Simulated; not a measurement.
# AsSe4Na3, PBEsol: a self-consistent calculation at fixed positions

Program: an electronic-structure code (development build), plane waves with its own PAW datasets. The cell is a known structure type with other elements put in, at an estimated volume. It was generated, and needn't be a real material.

## Input

Lengths are in Å, energies in eV and positions fractional. Keys for the starting density, mixing and convergence are left out.

```yaml
crystal:
  lattice:
    - [-3.675692, 3.675692, 3.675692]
    - [3.675692, -3.675692, 3.675692]
    - [3.675692, 3.675692, -3.675692]
  atoms:
    - { symbol: As, position: [0.0, 0.0, 0.0] }
    - { symbol: Se, position: [0.3804, 0.3804, 0.3804] }
    - { symbol: Se, position: [0.6196, 0.0, 0.0] }
    - { symbol: Se, position: [0.0, 0.0, 0.6196] }
    - { symbol: Se, position: [0.0, 0.6196, 0.0] }
    - { symbol: Na, position: [0.0, 0.5, 0.5] }
    - { symbol: Na, position: [0.5, 0.0, 0.5] }
    - { symbol: Na, position: [0.5, 0.5, 0.0] }
kpoints:
  mp_grid: { grid: [4, 4, 4], shift: [0.0, 0.0, 0.0] }
magnetization:
  spin_polarized: false
scf:
  occupations: { method: fermi_dirac }
  lower_state_search: "off"
hamiltonian:
  pseudopotentials: { kind: paw }
  xc: pbesol
basis:
  ecutwfc: 420
```

## Result

- Free energy: -30942.7718 eV per cell, -3867.8465 eV per atom (its zero depends on the PAW datasets)
- Energy extrapolated to zero smearing: -30942.7642 eV per cell
- Valence electrons: 106
- k-points at the start of the run: 8
- Spin: not polarised

Electrons near each atom are the smooth valence density's integral over a sphere (radii in Å: As 1.40, Se 1.40, Na 1.40). The spheres may overlap, only waves up to 11 Å⁻¹ are summed, and the values aren't ionic charges.

| Atom | Electrons |
|---|---|
| As 1 | 14.07 |
| Se 2 | 14.93 |
| Se 3 | 14.93 |
| Se 4 | 14.93 |
| Se 5 | 14.93 |
| Na 6 | 8.20 |
| Na 7 | 8.20 |
| Na 8 | 8.20 |

Long-wave Fourier components of the smooth valence density, as the integral over the cell of the density times exp(-iG·r), in electrons:

| h k l | d, Å | Re | Im |
|---|---|---|---|
| 1 0 -1 | 5.198 | 12.3 | 0.00 |
| 1 -1 0 | 5.198 | 12.3 | 0.00 |
| 0 0 1 | 5.198 | 12.3 | 0.00 |
| 0 1 0 | 5.198 | 12.3 | 0.00 |
| 0 1 -1 | 5.198 | 12.3 | 0.00 |
| 1 0 0 | 5.198 | 12.3 | 0.00 |
| 1 1 -1 | 3.676 | -3.15 | 0.00 |
| 1 -1 1 | 3.676 | -3.15 | 0.00 |
| 1 -1 -1 | 3.676 | -3.15 | 0.00 |
| 1 0 -2 | 3.001 | -1.03 | 25.9 |
| 1 -2 0 | 3.001 | -1.03 | 25.9 |
| 2 0 -1 | 3.001 | -1.03 | -25.9 |
| 2 -1 0 | 3.001 | -1.03 | -25.9 |
| 2 -1 -1 | 3.001 | -1.03 | -25.9 |

This state isn't known to be the ground state.
